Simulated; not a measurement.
# NiSr15O16, PBE +U: a self-consistent calculation at fixed positions

Program: an electronic-structure code (development build), plane waves with its own PAW datasets. The cell is a crystal's, with a point defect. It was generated, and needn't be a real material.

## Input

Lengths are in Å, energies in eV and positions fractional. Keys for the starting density, mixing and convergence are left out.

```yaml
crystal:
  lattice:
    - [-5.18499772, 5.18499772, 5.18499772]
    - [5.18499772, -5.18499772, 5.18499772]
    - [5.18499772, 5.18499772, -5.18499772]
  atoms:
    - { symbol: Ni, position: [0.0, 0.0, 0.0], spin: 2.0 }
    - { symbol: Sr, position: [0.0, 0.25, 0.75] }
    - { symbol: Sr, position: [0.0, 0.5, 0.5] }
    - { symbol: Sr, position: [0.0, 0.75, 0.25] }
    - { symbol: Sr, position: [0.25, 0.0, 0.75] }
    - { symbol: Sr, position: [0.25, 0.25, 0.5] }
    - { symbol: Sr, position: [0.25, 0.5, 0.25] }
    - { symbol: Sr, position: [0.25, 0.75, 0.0] }
    - { symbol: Sr, position: [0.5, 0.0, 0.5] }
    - { symbol: Sr, position: [0.5, 0.25, 0.25] }
    - { symbol: Sr, position: [0.5, 0.5, 0.0] }
    - { symbol: Sr, position: [0.5, 0.75, 0.75] }
    - { symbol: Sr, position: [0.75, 0.0, 0.25] }
    - { symbol: Sr, position: [0.75, 0.25, 0.0] }
    - { symbol: Sr, position: [0.75, 0.5, 0.75] }
    - { symbol: Sr, position: [0.75, 0.75, 0.5] }
    - { symbol: O, position: [0.5, 0.5, 0.5] }
    - { symbol: O, position: [0.5, 0.75, 0.25] }
    - { symbol: O, position: [0.5, 0.0, 0.0] }
    - { symbol: O, position: [0.5, 0.25, 0.75] }
    - { symbol: O, position: [0.75, 0.5, 0.25] }
    - { symbol: O, position: [0.747103398, 0.747103398, 0.0] }
    - { symbol: O, position: [0.747103398, 0.0, 0.747103398] }
    - { symbol: O, position: [0.75, 0.25, 0.5] }
    - { symbol: O, position: [0.0, 0.5, 0.0] }
    - { symbol: O, position: [0.0, 0.747103398, 0.747103398] }
    - { symbol: O, position: [0.0, 0.0, 0.5] }
    - { symbol: O, position: [0.0, 0.252896602, 0.252896602] }
    - { symbol: O, position: [0.25, 0.5, 0.75] }
    - { symbol: O, position: [0.25, 0.75, 0.5] }
    - { symbol: O, position: [0.252896602, 0.0, 0.252896602] }
    - { symbol: O, position: [0.252896602, 0.252896602, 0.0] }
kpoints:
  mp_grid: { grid: [3, 3, 3], shift: [0.0, 0.0, 0.0] }
magnetization:
  spin_polarized: true
scf:
  occupations: { method: fermi_dirac }
hamiltonian:
  pseudopotentials: { kind: paw }
  xc: pbe
  hubbard:
    sites: [{ species: Ni, l: d, u_eff: 2.05 }]
    projectors: all-electron-ortho-atomic
basis:
  ecutwfc: 420
```

## Result

- Free energy: -68122.9962 eV per cell, -2128.8436 eV per atom (its zero depends on the PAW datasets)
- Energy extrapolated to zero smearing: -68122.9918 eV per cell
- Valence electrons: 264
- k-points at the start of the run: 4
- Spin: collinear

Electrons near each atom are the smooth valence density's integral over a sphere (radii in Å: Ni 1.38, Sr 1.40, O 0.95). The spheres may overlap, only waves up to 11 Å⁻¹ are summed, and the values aren't ionic charges. The spin moments are the program's own, from other spheres that don't overlap.

| Atom | Electrons | Spin moment, μB |
|---|---|---|
| Ni 1 | 16.62 | 1.56 |
| Sr 2 | 8.13 | 0.00 |
| Sr 3 | 8.14 | 0.00 |
| Sr 4 | 8.13 | 0.00 |
| Sr 5 | 8.13 | 0.00 |
| Sr 6 | 8.13 | 0.00 |
| Sr 7 | 8.13 | 0.00 |
| Sr 8 | 8.13 | 0.00 |
| Sr 9 | 8.14 | 0.00 |
| Sr 10 | 8.13 | 0.00 |
| Sr 11 | 8.14 | 0.00 |
| Sr 12 | 8.13 | 0.00 |
| Sr 13 | 8.13 | 0.00 |
| Sr 14 | 8.13 | 0.00 |
| Sr 15 | 8.13 | 0.00 |
| Sr 16 | 8.13 | 0.00 |
| O 17 | 5.62 | 0.00 |
| O 18 | 5.62 | 0.00 |
| O 19 | 5.62 | 0.00 |
| O 20 | 5.62 | 0.00 |
| O 21 | 5.62 | 0.00 |
| O 22 | 5.57 | 0.07 |
| O 23 | 5.57 | 0.07 |
| O 24 | 5.62 | 0.00 |
| O 25 | 5.62 | 0.00 |
| O 26 | 5.57 | 0.07 |
| O 27 | 5.62 | 0.00 |
| O 28 | 5.57 | 0.07 |
| O 29 | 5.62 | 0.00 |
| O 30 | 5.62 | 0.00 |
| O 31 | 5.57 | 0.07 |
| O 32 | 5.57 | 0.07 |

Eigenvalues of the Hubbard occupation matrices (spin up; spin down):

- Ni 1 3d: 1.00 1.00 1.00 1.00 1.00; 0.23 0.23 1.00 1.00 1.00

Long-wave Fourier components of the smooth valence density, as its integral over the cell times exp(-iG·r), in electrons:

| h k l | d, Å | Re | Im |
|---|---|---|---|
| 0 0 1 | 7.333 | 8.00 | 0.00 |
| 0 1 0 | 7.333 | 8.00 | 0.00 |
| 0 1 -1 | 7.333 | 8.00 | 0.00 |
| 1 0 0 | 7.333 | 8.00 | 0.00 |
| 1 0 -1 | 7.333 | 8.00 | 0.00 |
| 1 -1 0 | 7.333 | 8.00 | 0.00 |
| 1 1 -1 | 5.185 | 8.58 | 0.00 |
| 1 -1 1 | 5.185 | 8.58 | 0.00 |
| 1 -1 -1 | 5.185 | 8.58 | 0.00 |
| 0 1 1 | 4.234 | 8.45 | 0.00 |
| 0 1 -2 | 4.234 | 8.45 | 0.00 |
| 0 2 -1 | 4.234 | 8.45 | 0.00 |
| 1 0 1 | 4.234 | 8.45 | 0.00 |
| 1 0 -2 | 4.234 | 8.45 | 0.00 |

This state isn't known to be the ground state.
